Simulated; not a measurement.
# CuCd2P2O8, PBE: a self-consistent calculation at fixed positions

Program: an electronic-structure code (development build), plane waves with its own PAW datasets. The cell is strained, with displaced atoms. It was generated, and needn't be a real material.

## Input

Lengths are in Å, energies in eV and positions fractional. Keys for the starting density, mixing and convergence are left out.

```yaml
crystal:
  lattice:
    - [4.964397, -0.055125, -0.069827]
    - [1.921594, 5.31862, 0.01036]
    - [0.330558, 1.859529, 6.549569]
  atoms:
    - { symbol: Cu, position: [0.008538, 0.001306, 0.995348] }
    - { symbol: Cd, position: [0.309204, 0.274577, 0.309789] }
    - { symbol: Cd, position: [0.703361, 0.729991, 0.688129] }
    - { symbol: P, position: [0.373326, 0.325709, 0.788206] }
    - { symbol: P, position: [0.624898, 0.680554, 0.219145] }
    - { symbol: O, position: [0.798483, 0.382657, 0.322132] }
    - { symbol: O, position: [0.215572, 0.592454, 0.678021] }
    - { symbol: O, position: [0.317915, 0.685329, 0.176562] }
    - { symbol: O, position: [0.686142, 0.328383, 0.83486] }
    - { symbol: O, position: [0.219942, 0.221065, 0.990321] }
    - { symbol: O, position: [0.764489, 0.77244, 0.015414] }
    - { symbol: O, position: [0.369689, 0.134535, 0.651354] }
    - { symbol: O, position: [0.609053, 0.872301, 0.365721] }
kpoints:
  mp_grid: { grid: [4, 4, 3], shift: [0.5, 0.5, 0.5] }
magnetization:
  spin_polarized: false
scf:
  occupations: { method: fermi_dirac }
  lower_state_search: "off"
hamiltonian:
  pseudopotentials: { kind: paw }
  xc: pbe
basis:
  ecutwfc: 420
```

## Result

- Free energy: -29186.3454 eV per cell, -2245.1035 eV per atom (its zero depends on the PAW datasets)
- Energy extrapolated to zero smearing: -29186.2791 eV per cell
- Valence electrons: 117
- k-points at the start of the run: 24
- Spin: not polarised

Electrons near each atom are the smooth valence density's integral over a sphere (radii in Å: Cu 1.40, Cd 1.40, P 1.39, O 0.95). The spheres may overlap, only waves up to 11 Å⁻¹ are summed, and the values aren't ionic charges.

| Atom | Electrons |
|---|---|
| Cu 1 | 18.73 |
| Cd 2 | 18.61 |
| Cd 3 | 18.63 |
| P 4 | 9.28 |
| P 5 | 8.85 |
| O 6 | 5.78 |
| O 7 | 5.95 |
| O 8 | 5.87 |
| O 9 | 5.81 |
| O 10 | 5.84 |
| O 11 | 5.85 |
| O 12 | 5.81 |
| O 13 | 5.80 |

Long-wave Fourier components of the smooth valence density, as the integral over the cell of the density times exp(-iG·r), in electrons:

| h k l | d, Å | Re | Im |
|---|---|---|---|
| 0 0 1 | 6.540 | 10.5 | 0.38 |
| 0 1 0 | 5.126 | 5.13 | -0.66 |
| 0 1 1 | 4.728 | 0.79 | -0.39 |
| 1 0 0 | 4.678 | -6.20 | -1.03 |
| 1 1 0 | 4.228 | -19.8 | -1.09 |
| 1 0 -1 | 3.927 | 38.6 | -2.28 |
| 1 1 1 | 3.869 | 25.6 | -2.83 |
| 1 0 1 | 3.694 | 5.05 | 0.68 |
| 0 1 -1 | 3.577 | 30.1 | -0.69 |
| 1 1 -1 | 3.300 | 23.1 | -1.23 |
| 0 0 2 | 3.270 | -12.5 | 0.96 |
| 0 1 2 | 3.192 | 52.4 | 1.21 |
| 1 -1 0 | 2.994 | 39.5 | -0.26 |
| 1 -1 -1 | 2.962 | 10.2 | -3.05 |

This state isn't known to be the ground state.
